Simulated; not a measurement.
# ZnF2, r2SCAN: a self-consistent calculation at fixed positions

Program: an electronic-structure code (development build), plane waves with its own PAW datasets. The cell is a known structure type with other elements put in, at an estimated volume. It was generated, and needn't be a real material.

## Input

Lengths are in Å, energies in eV and positions fractional. Keys for the starting density, mixing and convergence are left out.

```yaml
crystal:
  lattice:
    - [0.0, 2.486644, 2.486644]
    - [2.486644, 0.0, 2.486644]
    - [2.486644, 2.486644, 0.0]
  atoms:
    - { symbol: Zn, position: [0.0, 0.0, 0.0] }
    - { symbol: F, position: [0.25, 0.25, 0.25] }
    - { symbol: F, position: [0.75, 0.75, 0.75] }
kpoints:
  mp_grid: { grid: [6, 6, 6], shift: [0.0, 0.0, 0.0] }
magnetization:
  spin_polarized: false
scf:
  occupations: { method: gaussian, width: 0.1158 }
  lower_state_search: "off"
hamiltonian:
  pseudopotentials: { kind: paw }
  xc: r2scan
basis:
  ecutwfc: 500
```

## Result

- Free energy: -4946.7695 eV per cell, -1648.9232 eV per atom (its zero depends on the PAW datasets)
- Energy extrapolated to zero smearing: -4946.7695 eV per cell
- Valence electrons: 26
- k-points at the start of the run: 16
- Spin: not polarised

Electrons near each atom are the smooth valence density's integral over a sphere (radii in Å: Zn 1.40, F 0.96). The spheres may overlap, only waves up to 11 Å⁻¹ are summed, and the values aren't ionic charges.

| Atom | Electrons |
|---|---|
| Zn 1 | 11.21 |
| F 2 | 6.78 |
| F 3 | 6.78 |

Long-wave Fourier components of the smooth valence density, as its integral over the cell times exp(-iG·r), in electrons:

| h k l | d, Å | Re | Im |
|---|---|---|---|
| 0 0 1 | 2.871 | 8.20 | 0.00 |
| 0 1 0 | 2.871 | 8.20 | 0.00 |
| 1 0 0 | 2.871 | 8.20 | 0.00 |
| 1 1 1 | 2.871 | 8.20 | 0.00 |
| 0 1 1 | 2.487 | -2.24 | 0.00 |
| 1 0 1 | 2.487 | -2.24 | 0.00 |
| 1 1 0 | 2.487 | -2.24 | 0.00 |
| 0 1 -1 | 1.758 | 12.7 | 0.00 |
| 1 0 -1 | 1.758 | 12.7 | 0.00 |
| 1 1 2 | 1.758 | 12.7 | 0.00 |
| 1 2 1 | 1.758 | 12.7 | 0.00 |
| 1 -1 0 | 1.758 | 12.7 | 0.00 |
| 2 1 1 | 1.758 | 12.7 | 0.00 |
| 0 1 2 | 1.500 | 5.00 | 0.00 |

This state isn't known to be the ground state.
